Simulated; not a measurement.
# Hg4Br4S4Cu4, PBE: a self-consistent calculation at fixed positions

Program: an electronic-structure code (development build), plane waves with its own PAW datasets. The cell is strained, with displaced atoms. It was generated, and needn't be a real material.

## Input

Lengths are in Å, energies in eV and positions fractional. Keys for the starting density, mixing and convergence are left out.

```yaml
crystal:
  lattice:
    - [9.720805, -0.080558, 0.109526]
    - [-0.073916, 8.776275, 0.271026]
    - [0.045281, 0.122118, 4.007498]
  atoms:
    - { symbol: Hg, position: [0.248796, 0.222165, 0.500918] }
    - { symbol: Hg, position: [0.750834, 0.775936, 0.51099] }
    - { symbol: Br, position: [0.249526, 0.977341, 0.000853] }
    - { symbol: Br, position: [0.749313, 0.024795, 0.0087] }
    - { symbol: Hg, position: [0.500919, 0.501443, 0.507469] }
    - { symbol: Hg, position: [0.999778, 0.492904, 0.499578] }
    - { symbol: S, position: [0.488803, 0.241124, 0.489171] }
    - { symbol: S, position: [0.513965, 0.761264, 0.497985] }
    - { symbol: S, position: [0.983899, 0.755741, 0.492372] }
    - { symbol: S, position: [0.012604, 0.242622, 0.494431] }
    - { symbol: Br, position: [0.251462, 0.53261, 0.004679] }
    - { symbol: Br, position: [0.752125, 0.469253, 0.99702] }
    - { symbol: Cu, position: [0.575768, 0.207618, 0.002752] }
    - { symbol: Cu, position: [0.42661, 0.787969, 0.997314] }
    - { symbol: Cu, position: [0.078282, 0.794027, 0.999592] }
    - { symbol: Cu, position: [0.923483, 0.202004, 0.010479] }
kpoints:
  mp_grid: { grid: [2, 2, 5], shift: [0.0, 0.5, 0.0] }
magnetization:
  spin_polarized: false
scf:
  occupations: { method: fermi_dirac }
  lower_state_search: "off"
hamiltonian:
  pseudopotentials: { kind: paw }
  xc: pbe
basis:
  ecutwfc: 420
```

## Result

- Free energy: -96498.0872 eV per cell, -6031.1304 eV per atom (its zero depends on the PAW datasets)
- Energy extrapolated to zero smearing: -96498.0870 eV per cell
- Valence electrons: 208
- k-points at the start of the run: 10
- Spin: not polarised

Electrons near each atom are the smooth valence density's integral over a sphere (radii in Å: Hg 1.40, Br 1.40, S 1.32, Cu 1.40). The spheres may overlap, only waves up to 11 Å⁻¹ are summed, and the values aren't ionic charges.

| Atom | Electrons |
|---|---|
| Hg 1 | 18.75 |
| Hg 2 | 18.78 |
| Br 3 | 6.23 |
| Br 4 | 6.24 |
| Hg 5 | 18.78 |
| Hg 6 | 18.82 |
| S 7 | 5.69 |
| S 8 | 5.73 |
| S 9 | 5.70 |
| S 10 | 5.78 |
| Br 11 | 6.09 |
| Br 12 | 6.08 |
| Cu 13 | 18.77 |
| Cu 14 | 18.74 |
| Cu 15 | 18.75 |
| Cu 16 | 18.80 |

Long-wave Fourier components of the smooth valence density, as its integral over the cell times exp(-iG·r), in electrons:

| h k l | d, Å | Re | Im |
|---|---|---|---|
| 1 0 0 | 9.718 | -0.05 | 0.42 |
| 0 1 0 | 8.763 | -10.4 | -0.38 |
| 1 -1 0 | 6.566 | 2.15 | 1.28 |
| 1 1 0 | 6.451 | -0.41 | -1.13 |
| 2 0 0 | 4.859 | 36.3 | -0.54 |
| 0 2 0 | 4.381 | -53.6 | -0.91 |
| 2 -1 0 | 4.282 | -25.1 | 0.06 |
| 2 1 0 | 4.218 | -25.3 | -0.71 |
| 1 -2 0 | 4.021 | -3.40 | -1.28 |
| 0 0 1 | 4.001 | 6.51 | -0.17 |
| 1 2 0 | 3.968 | 5.53 | 1.66 |
| 1 0 1 | 3.731 | -0.65 | -1.77 |
| 0 1 1 | 3.727 | 37.6 | -0.22 |
| 1 0 -1 | 3.670 | -0.29 | 1.43 |

This state isn't known to be the ground state.
